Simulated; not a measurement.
# Ge4Ce2, r2SCAN: a self-consistent calculation at fixed positions

Program: an electronic-structure code (development build), plane waves with its own PAW datasets. The cell is a known structure type with other elements put in, at an estimated volume. It was generated, and needn't be a real material.

## Input

Lengths are in Å, energies in eV and positions fractional. Keys for the starting density, mixing and convergence are left out.

```yaml
crystal:
  lattice:
    - [4.025919, 0.0, 0.0]
    - [2.012959, -7.987151, 0.0]
    - [0.0, 0.0, -3.991931]
  atoms:
    - { symbol: Ge, position: [0.441, 0.118, 0.75] }
    - { symbol: Ge, position: [0.559, 0.882, 0.25] }
    - { symbol: Ce, position: [0.106, 0.788, 0.75] }
    - { symbol: Ce, position: [0.894, 0.212, 0.25] }
    - { symbol: Ge, position: [0.75, 0.5, 0.75] }
    - { symbol: Ge, position: [0.25, 0.5, 0.25] }
kpoints:
  mp_grid: { grid: [5, 3, 5], shift: [0.0, 0.5, 0.0] }
magnetization:
  spin_polarized: false
scf:
  occupations: { method: gaussian, width: 0.0626 }
  lower_state_search: standard
hamiltonian:
  pseudopotentials: { kind: paw }
  xc: r2scan
basis:
  ecutwfc: 500
```

## Result

- Free energy: -30394.3002 eV per cell, -5065.7167 eV per atom (its zero depends on the PAW datasets)
- Energy extrapolated to zero smearing: -30394.2957 eV per cell
- Valence electrons: 80
- k-points at the start of the run: 24
- Spin: not polarised

Electrons near each atom are the smooth valence density's integral over a sphere (radii in Å: Ge 1.40, Ce 1.40). The spheres may overlap, only waves up to 11 Å⁻¹ are summed, and the values aren't ionic charges.

| Atom | Electrons |
|---|---|
| Ge 1 | 13.06 |
| Ge 2 | 13.06 |
| Ce 3 | 9.34 |
| Ce 4 | 9.34 |
| Ge 5 | 12.87 |
| Ge 6 | 12.87 |

Long-wave Fourier components of the smooth valence density, as the integral over the cell of the density times exp(-iG·r), in electrons:

| h k l | d, Å | Re | Im |
|---|---|---|---|
| 0 1 0 | 7.987 | -2.04 | 0.00 |
| 0 2 0 | 3.994 | 12.2 | 0.00 |
| 1 0 0 | 3.904 | -10.3 | 0.00 |
| 1 1 0 | 3.904 | -10.3 | 0.00 |
| 0 1 1 | 3.571 | 3.05 | 0.00 |
| 0 1 -1 | 3.571 | -3.05 | 0.00 |
| 1 2 0 | 3.211 | -13.1 | 0.00 |
| 1 -1 0 | 3.211 | -13.0 | 0.00 |
| 0 2 1 | 2.823 | 15.0 | 0.00 |
| 0 2 -1 | 2.823 | -15.0 | 0.00 |
| 1 0 1 | 2.791 | -7.07 | 0.00 |
| 1 0 -1 | 2.791 | 7.07 | 0.00 |
| 1 1 1 | 2.791 | 7.08 | 0.00 |
| 1 1 -1 | 2.791 | -7.08 | 0.00 |

This state isn't known to be the ground state. Spin polarisation was switched off, and a magnetic state may lie much lower.
